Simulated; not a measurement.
# OPa, r2SCAN: a self-consistent calculation at fixed positions

Program: an electronic-structure code (development build), plane waves with its own PAW datasets. The cell is strained, with displaced atoms. It was generated, and needn't be a real material.

## Input

Lengths are in Å, energies in eV and positions fractional. Keys for the starting density, mixing and convergence are left out.

```yaml
crystal:
  lattice:
    - [-0.033408, 2.484818, 2.613418]
    - [2.406683, 0.121114, 2.458897]
    - [2.51009, 2.433703, 0.017707]
  atoms:
    - { symbol: O, position: [0.043536, 0.015933, 0.066415] }
    - { symbol: Pa, position: [0.514581, 0.516887, 0.506556] }
kpoints:
  mp_grid: { grid: [6, 7, 6], shift: [0.0, 0.0, 0.0] }
magnetization:
  spin_polarized: false
scf:
  occupations: { method: fermi_dirac }
  lower_state_search: "off"
hamiltonian:
  pseudopotentials: { kind: paw }
  xc: r2scan
basis:
  ecutwfc: 500
```

## Result

- Free energy: -14228.4624 eV per cell, -7114.2312 eV per atom (its zero depends on the PAW datasets)
- Energy extrapolated to zero smearing: -14228.4122 eV per cell
- Valence electrons: 19
- k-points at the start of the run: 128
- Spin: not polarised

Electrons near each atom are the smooth valence density's integral over a sphere (radii in Å: O 0.95, Pa 1.40). The spheres may overlap, only waves up to 11 Å⁻¹ are summed, and the values aren't ionic charges.

| Atom | Electrons |
|---|---|
| O 1 | 5.80 |
| Pa 2 | 9.97 |

Long-wave Fourier components of the smooth valence density, as the integral over the cell of the density times exp(-iG·r), in electrons:

| h k l | d, Å | Re | Im |
|---|---|---|---|
| 1 0 0 | 2.933 | -0.33 | -0.76 |
| 1 1 1 | 2.888 | -1.26 | -2.02 |
| 0 0 1 | 2.855 | -0.38 | -1.56 |
| 0 1 0 | 2.701 | 0.32 | -0.01 |
| 1 1 0 | 2.520 | 6.81 | -2.05 |
| 0 1 1 | 2.471 | 6.37 | -2.33 |
| 1 0 1 | 2.393 | 5.63 | -2.71 |
| 1 0 -1 | 1.816 | 3.73 | 0.34 |
| 2 1 1 | 1.800 | 2.23 | -2.69 |
| 1 1 2 | 1.747 | 1.70 | -2.64 |
| 1 2 1 | 1.717 | 2.27 | -2.19 |
| 1 -1 0 | 1.693 | 3.03 | -0.42 |
| 0 1 -1 | 1.677 | 2.89 | 0.71 |
| 2 1 0 | 1.561 | 1.26 | -1.11 |

This state isn't known to be the ground state.
